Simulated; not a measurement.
# Fe10Si6, PBE: a self-consistent calculation at fixed positions

Program: an electronic-structure code (development build), plane waves with its own PAW datasets. The cell is strained, with displaced atoms. It was generated, and needn't be a real material.

## Input

Lengths are in Å, energies in eV and positions fractional. Keys for the starting density, mixing and convergence are left out.

```yaml
crystal:
  lattice:
    - [3.288073, 5.7185, -0.036549]
    - [-3.367692, 5.764469, 0.058432]
    - [-0.066248, 0.008812, 4.514819]
  atoms:
    - { symbol: Fe, position: [0.332237, 0.338495, 0.001687] }
    - { symbol: Fe, position: [0.655586, 0.667422, 0.499319] }
    - { symbol: Fe, position: [0.669605, 0.668613, 0.991936] }
    - { symbol: Fe, position: [0.329551, 0.344296, 0.511968] }
    - { symbol: Fe, position: [0.219231, 0.782161, 0.244892] }
    - { symbol: Fe, position: [0.223169, 0.997683, 0.743718] }
    - { symbol: Fe, position: [0.992744, 0.232278, 0.251245] }
    - { symbol: Fe, position: [0.771293, 0.224337, 0.759528] }
    - { symbol: Fe, position: [0.773988, 0.001774, 0.248013] }
    - { symbol: Fe, position: [0.001319, 0.775451, 0.75693] }
    - { symbol: Si, position: [0.606065, 0.402321, 0.253369] }
    - { symbol: Si, position: [0.602698, 0.995684, 0.750268] }
    - { symbol: Si, position: [0.997049, 0.607412, 0.247337] }
    - { symbol: Si, position: [0.397793, 0.600903, 0.750436] }
    - { symbol: Si, position: [0.402539, 0.001165, 0.253761] }
    - { symbol: Si, position: [0.00251, 0.395703, 0.75269] }
kpoints:
  mp_grid: { grid: [3, 3, 4], shift: [0.0, 0.5, 0.0] }
magnetization:
  spin_polarized: false
scf:
  occupations: { method: fermi_dirac }
  lower_state_search: "off"
hamiltonian:
  pseudopotentials: { kind: paw }
  xc: pbe
basis:
  ecutwfc: 420
```

## Result

- Free energy: -48624.0016 eV per cell, -3039.0001 eV per atom (its zero depends on the PAW datasets)
- Energy extrapolated to zero smearing: -48623.5992 eV per cell
- Valence electrons: 184
- k-points at the start of the run: 19
- Spin: not polarised

Electrons near each atom are the smooth valence density's integral over a sphere (radii in Å: Fe 1.40, Si 1.40). The spheres may overlap, only waves up to 11 Å⁻¹ are summed, and the values aren't ionic charges.

| Atom | Electrons |
|---|---|
| Fe 1 | 16.77 |
| Fe 2 | 16.83 |
| Fe 3 | 16.83 |
| Fe 4 | 16.77 |
| Fe 5 | 16.13 |
| Fe 6 | 16.12 |
| Fe 7 | 16.16 |
| Fe 8 | 16.14 |
| Fe 9 | 16.15 |
| Fe 10 | 16.18 |
| Si 11 | 4.31 |
| Si 12 | 4.27 |
| Si 13 | 4.26 |
| Si 14 | 4.37 |
| Si 15 | 4.19 |
| Si 16 | 4.24 |

Long-wave Fourier components of the smooth valence density, as its integral over the cell times exp(-iG·r), in electrons:

| h k l | d, Å | Re | Im |
|---|---|---|---|
| 0 1 0 | 5.791 | 4.70 | 0.90 |
| 1 1 0 | 5.741 | 7.51 | 0.52 |
| 1 0 0 | 5.723 | 5.65 | 0.25 |
| 0 0 1 | 4.513 | 1.39 | 1.49 |
| 0 1 1 | 3.607 | 0.03 | -0.60 |
| 1 0 -1 | 3.584 | 0.38 | 2.82 |
| 1 1 1 | 3.554 | -0.91 | 1.54 |
| 1 1 -1 | 3.542 | 0.57 | 2.14 |
| 0 1 -1 | 3.514 | 0.65 | 0.71 |
| 1 0 1 | 3.505 | 2.48 | 0.44 |
| 1 2 0 | 3.337 | 30.7 | -1.14 |
| 1 -1 0 | 3.327 | 28.4 | 1.49 |
| 2 1 0 | 3.298 | 30.1 | 0.38 |
| 0 2 0 | 2.896 | -37.9 | 3.25 |

This state isn't known to be the ground state.
